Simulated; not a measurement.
# Eu2F4, PBE +U: a self-consistent calculation at fixed positions

Program: an electronic-structure code (development build), plane waves with its own PAW datasets. The cell is a known structure type with other elements put in, at an estimated volume. It was generated, and needn't be a real material.

## Input

Lengths are in Å, energies in eV and positions fractional. Keys for the starting density, mixing and convergence are left out.

```yaml
crystal:
  lattice:
    - [2.89444526, 2.89444526, 0.0]
    - [-2.89444526, 2.89444526, 0.0]
    - [0.0, 0.0, 5.78889051]
  atoms:
    - { symbol: Eu, position: [0.0, 0.0, 0.0], spin: 7.0 }
    - { symbol: Eu, position: [0.5, 0.5, 0.5], spin: -7.0 }
    - { symbol: F, position: [0.5, 0.0, 0.25] }
    - { symbol: F, position: [0.0, 0.5, 0.75] }
    - { symbol: F, position: [0.5, 0.0, 0.75] }
    - { symbol: F, position: [0.0, 0.5, 0.25] }
kpoints:
  mp_grid: { grid: [5, 5, 3], shift: [0.5, 0.5, 0.0] }
magnetization:
  spin_polarized: true
scf:
  occupations: { method: fermi_dirac }
hamiltonian:
  pseudopotentials: { kind: paw }
  xc: pbe
  hubbard:
    sites: [{ species: Eu, l: f, u_eff: 2.66 }]
    projectors: all-electron-ortho-atomic
basis:
  ecutwfc: 420
```

## Result

- Free energy: -20777.7134 eV per cell, -3462.9522 eV per atom (its zero depends on the PAW datasets)
- Energy extrapolated to zero smearing: -20777.7131 eV per cell
- Valence electrons: 62
- k-points at the start of the run: 12
- Spin: collinear
- Total spin moment of the cell: about 0.0 μB

Electrons near each atom are the smooth valence density's integral over a sphere (radii in Å: Eu 1.40, F 0.96). The spheres may overlap, only waves up to 11 Å⁻¹ are summed, and the values aren't ionic charges. The spin moments are the program's own, from other spheres that don't overlap.

| Atom | Electrons | Spin moment, μB |
|---|---|---|
| Eu 1 | 14.87 | 6.75 |
| Eu 2 | 14.87 | -6.75 |
| F 3 | 6.72 | 0.00 |
| F 4 | 6.72 | 0.00 |
| F 5 | 6.72 | 0.00 |
| F 6 | 6.72 | 0.00 |

Long-wave Fourier components of the smooth valence density, as its integral over the cell times exp(-iG·r), in electrons:

| h k l | d, Å | Re | Im |
|---|---|---|---|
| 1 0 1 | 3.342 | 21.6 | 0.00 |
| 1 0 -1 | 3.342 | 21.6 | 0.00 |
| 0 1 1 | 3.342 | 21.6 | 0.00 |
| 0 1 -1 | 3.342 | 21.6 | 0.00 |
| 1 1 0 | 2.894 | -2.63 | 0.00 |
| 1 -1 0 | 2.894 | -2.63 | 0.00 |
| 0 0 2 | 2.894 | -2.63 | 0.00 |
| 0 2 0 | 2.047 | 29.1 | 0.00 |
| 2 0 0 | 2.047 | 29.1 | 0.00 |
| 1 1 2 | 2.047 | 29.1 | 0.00 |
| 1 1 -2 | 2.047 | 29.1 | 0.00 |
| 1 -1 2 | 2.047 | 29.1 | 0.00 |
| 1 -1 -2 | 2.047 | 29.1 | 0.00 |
| 2 -1 1 | 1.745 | 9.50 | 0.00 |

This state isn't known to be the ground state.
